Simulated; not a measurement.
# As2CdSnTe4, r2SCAN with spin-orbit coupling: a self-consistent calculation at fixed positions

Program: an electronic-structure code (development build), plane waves with its own PAW datasets. The cell is a known structure type with other elements put in, at an estimated volume. It was generated, and needn't be a real material.

## Input

Lengths are in Å, energies in eV and positions fractional. Keys for the starting density, mixing and convergence are left out.

```yaml
crystal:
  lattice:
    - [-4.141503, 4.141503, 3.547732]
    - [4.141503, -4.141503, 3.547732]
    - [4.141503, 4.141503, -3.547732]
  atoms:
    - { symbol: As, position: [0.5, 0.0, 0.5] }
    - { symbol: As, position: [0.0, 0.5, 0.5] }
    - { symbol: Cd, position: [0.5, 0.5, 0.0] }
    - { symbol: Sn, position: [0.0, 0.0, 0.0] }
    - { symbol: Te, position: [0.42166, 0.42166, 0.36418] }
    - { symbol: Te, position: [0.57834, 0.94252, 0.0] }
    - { symbol: Te, position: [0.05748, 0.05748, 0.63582] }
    - { symbol: Te, position: [0.94252, 0.57834, 0.0] }
kpoints:
  mp_grid: { grid: [4, 4, 3], shift: [0.5, 0.5, 0.5] }
magnetization:
  noncollinear: true
  spin_orbit: true
scf:
  occupations: { method: cold, width: 0.0233 }
hamiltonian:
  pseudopotentials: { kind: paw_fr }
  xc: r2scan
basis:
  ecutwfc: 500
```

## Result

- Free energy: -51942.6514 eV per cell, -6492.8314 eV per atom (its zero depends on the PAW datasets)
- Energy extrapolated to zero smearing: -51942.6512 eV per cell
- Valence electrons: 128
- k-points at the start of the run: 16
- Spin: spinor wavefunctions, with every site's spin moment under 0.01 μB

Electrons near each atom are the smooth valence density's integral over a sphere (radii in Å: As 1.40, Cd 1.40, Sn 1.40, Te 1.40). The spheres may overlap, only waves up to 11 Å⁻¹ are summed, and the values aren't ionic charges.

| Atom | Electrons |
|---|---|
| As 1 | 13.48 |
| As 2 | 13.48 |
| Cd 3 | 18.75 |
| Sn 4 | 12.32 |
| Te 5 | 14.05 |
| Te 6 | 14.05 |
| Te 7 | 14.05 |
| Te 8 | 14.05 |

Long-wave Fourier components of the smooth valence density, as its integral over the cell times exp(-iG·r), in electrons:

| h k l | d, Å | Re | Im |
|---|---|---|---|
| 0 0 1 | 5.857 | 12.2 | 0.00 |
| 1 -1 0 | 5.857 | 12.3 | 0.00 |
| 0 1 0 | 5.389 | -4.55 | 0.00 |
| 0 1 -1 | 5.389 | -4.55 | 0.00 |
| 1 0 0 | 5.389 | -4.55 | 0.00 |
| 1 0 -1 | 5.389 | -4.55 | 0.00 |
| 1 -1 1 | 4.141 | 18.8 | 0.00 |
| 1 -1 -1 | 4.141 | 18.8 | 0.00 |
| 1 1 -1 | 3.548 | 3.60 | 0.00 |
| 0 1 1 | 3.284 | -6.20 | 27.7 |
| 0 1 -2 | 3.284 | -6.20 | 27.7 |
| 1 0 1 | 3.284 | -6.20 | 27.7 |
| 1 0 -2 | 3.284 | -6.20 | 27.7 |
| 1 -2 0 | 3.284 | -6.20 | 27.7 |

A later search on this cell and these settings reached a state 5.2 meV per atom lower, so the state above isn't the ground state.
